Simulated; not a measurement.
# SbHfMn, PBE: a self-consistent calculation at fixed positions

Program: an electronic-structure code (development build), plane waves with its own PAW datasets. The cell is a known structure type with other elements put in, then strained and with its atoms displaced. It was generated, and needn't be a real material.

## Input

Lengths are in Å, energies in eV and positions fractional. Keys for the starting density, mixing and convergence are left out.

```yaml
crystal:
  lattice:
    - [0.091958, 3.075651, 3.09057]
    - [3.222591, 0.040042, 3.142487]
    - [3.196952, 3.101928, 0.065681]
  atoms:
    - { symbol: Sb, position: [0.001183, 0.030949, 0.037464] }
    - { symbol: Hf, position: [0.492462, 0.501844, 0.520032] }
    - { symbol: Mn, position: [0.248511, 0.269381, 0.251708] }
kpoints:
  mp_grid: { grid: [5, 5, 5], shift: [0.0, 0.5, 0.0] }
magnetization:
  spin_polarized: false
scf:
  occupations: { method: fermi_dirac }
  lower_state_search: "off"
hamiltonian:
  pseudopotentials: { kind: paw }
  xc: pbe
basis:
  ecutwfc: 420
```

## Result

- Free energy: -26104.7806 eV per cell, -8701.5935 eV per atom (its zero depends on the PAW datasets)
- Energy extrapolated to zero smearing: -26104.6873 eV per cell
- Valence electrons: 56
- k-points at the start of the run: 63
- Spin: not polarised

Electrons near each atom are the smooth valence density's integral over a sphere (radii in Å: Sb 1.40, Hf 1.40, Mn 1.40). The spheres may overlap, only waves up to 11 Å⁻¹ are summed, and the values aren't ionic charges.

| Atom | Electrons |
|---|---|
| Sb 1 | 13.32 |
| Hf 2 | 24.07 |
| Mn 3 | 14.91 |

Long-wave Fourier components of the smooth valence density, as its integral over the cell times exp(-iG·r), in electrons:

| h k l | d, Å | Re | Im |
|---|---|---|---|
| 1 1 1 | 3.660 | -8.68 | 8.98 |
| 0 1 0 | 3.598 | -10.8 | -13.3 |
| 0 0 1 | 3.559 | -9.36 | -11.5 |
| 1 0 0 | 3.520 | -8.96 | -12.4 |
| 0 1 1 | 3.162 | 15.5 | -4.90 |
| 1 1 0 | 3.082 | 16.0 | 0.01 |
| 1 0 1 | 3.068 | 15.7 | -3.55 |
| 1 2 1 | 2.250 | 27.2 | -7.36 |
| 1 1 2 | 2.225 | 26.7 | -8.13 |
| 1 -1 0 | 2.179 | 27.8 | 3.05 |
| 2 1 1 | 2.179 | 27.2 | -4.25 |
| 0 1 -1 | 2.170 | 27.7 | 0.88 |
| 1 0 -1 | 2.167 | 27.4 | 3.90 |
| 1 2 2 | 1.929 | -9.49 | -8.51 |

This state isn't known to be the ground state.
